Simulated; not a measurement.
# Si4Co2V2, PBEsol: a self-consistent calculation at fixed positions

Program: an electronic-structure code (development build), plane waves with its own PAW datasets. The cell is a known structure type with other elements put in, then strained and with its atoms displaced. It was generated, and needn't be a real material.

## Input

Lengths are in Å, energies in eV and positions fractional. Keys for the starting density, mixing and convergence are left out.

```yaml
crystal:
  lattice:
    - [4.044653, -0.026927, 0.075692]
    - [-0.024427, 3.62984, -0.020429]
    - [-1.454763, -0.030115, 7.411596]
  atoms:
    - { symbol: Si, position: [0.061529, 0.272241, 0.09272] }
    - { symbol: Si, position: [0.956661, 0.733981, 0.906914] }
    - { symbol: Co, position: [0.115051, 0.242102, 0.388674] }
    - { symbol: Co, position: [0.873433, 0.741068, 0.615469] }
    - { symbol: V, position: [0.409052, 0.263671, 0.795526] }
    - { symbol: V, position: [0.588868, 0.723039, 0.211062] }
    - { symbol: Si, position: [0.653097, 0.256536, 0.476005] }
    - { symbol: Si, position: [0.346813, 0.746886, 0.514804] }
kpoints:
  mp_grid: { grid: [5, 5, 3], shift: [0.5, 0.0, 0.5] }
magnetization:
  spin_polarized: false
scf:
  occupations: { method: fermi_dirac, width: 0.0908 }
  lower_state_search: "off"
hamiltonian:
  pseudopotentials: { kind: paw }
  xc: pbesol
basis:
  ecutwfc: 420
```

## Result

- Free energy: -18443.1504 eV per cell, -2305.3938 eV per atom (its zero depends on the PAW datasets)
- Energy extrapolated to zero smearing: -18443.0388 eV per cell
- Valence electrons: 76
- k-points at the start of the run: 38
- Spin: not polarised

Electrons near each atom are the smooth valence density's integral over a sphere (radii in Å: Si 1.40, Co 1.39, V 1.40). The spheres may overlap, only waves up to 11 Å⁻¹ are summed, and the values aren't ionic charges.

| Atom | Electrons |
|---|---|
| Si 1 | 3.73 |
| Si 2 | 3.75 |
| Co 3 | 17.71 |
| Co 4 | 17.66 |
| V 5 | 11.89 |
| V 6 | 11.95 |
| Si 7 | 4.69 |
| Si 8 | 4.63 |

Long-wave Fourier components of the smooth valence density, as its integral over the cell times exp(-iG·r), in electrons:

| h k l | d, Å | Re | Im |
|---|---|---|---|
| 0 0 1 | 7.437 | -19.2 | 0.01 |
| 1 0 0 | 3.983 | 5.45 | 0.43 |
| 1 0 -1 | 3.798 | -11.7 | -0.80 |
| 0 0 2 | 3.719 | -7.56 | 0.79 |
| 0 1 0 | 3.629 | -3.07 | -0.09 |
| 1 0 1 | 3.281 | -17.7 | -0.73 |
| 0 1 -1 | 3.276 | 1.49 | 0.00 |
| 0 1 1 | 3.248 | -2.92 | -0.31 |
| 1 0 -2 | 2.991 | -6.40 | -0.60 |
| 1 -1 0 | 2.703 | 25.3 | -0.63 |
| 1 1 0 | 2.663 | -22.1 | -1.77 |
| 1 -1 -1 | 2.636 | -31.3 | 0.21 |
| 1 1 -1 | 2.612 | 33.4 | 3.24 |
| 0 1 -2 | 2.611 | -28.1 | -2.33 |

This state isn't known to be the ground state.
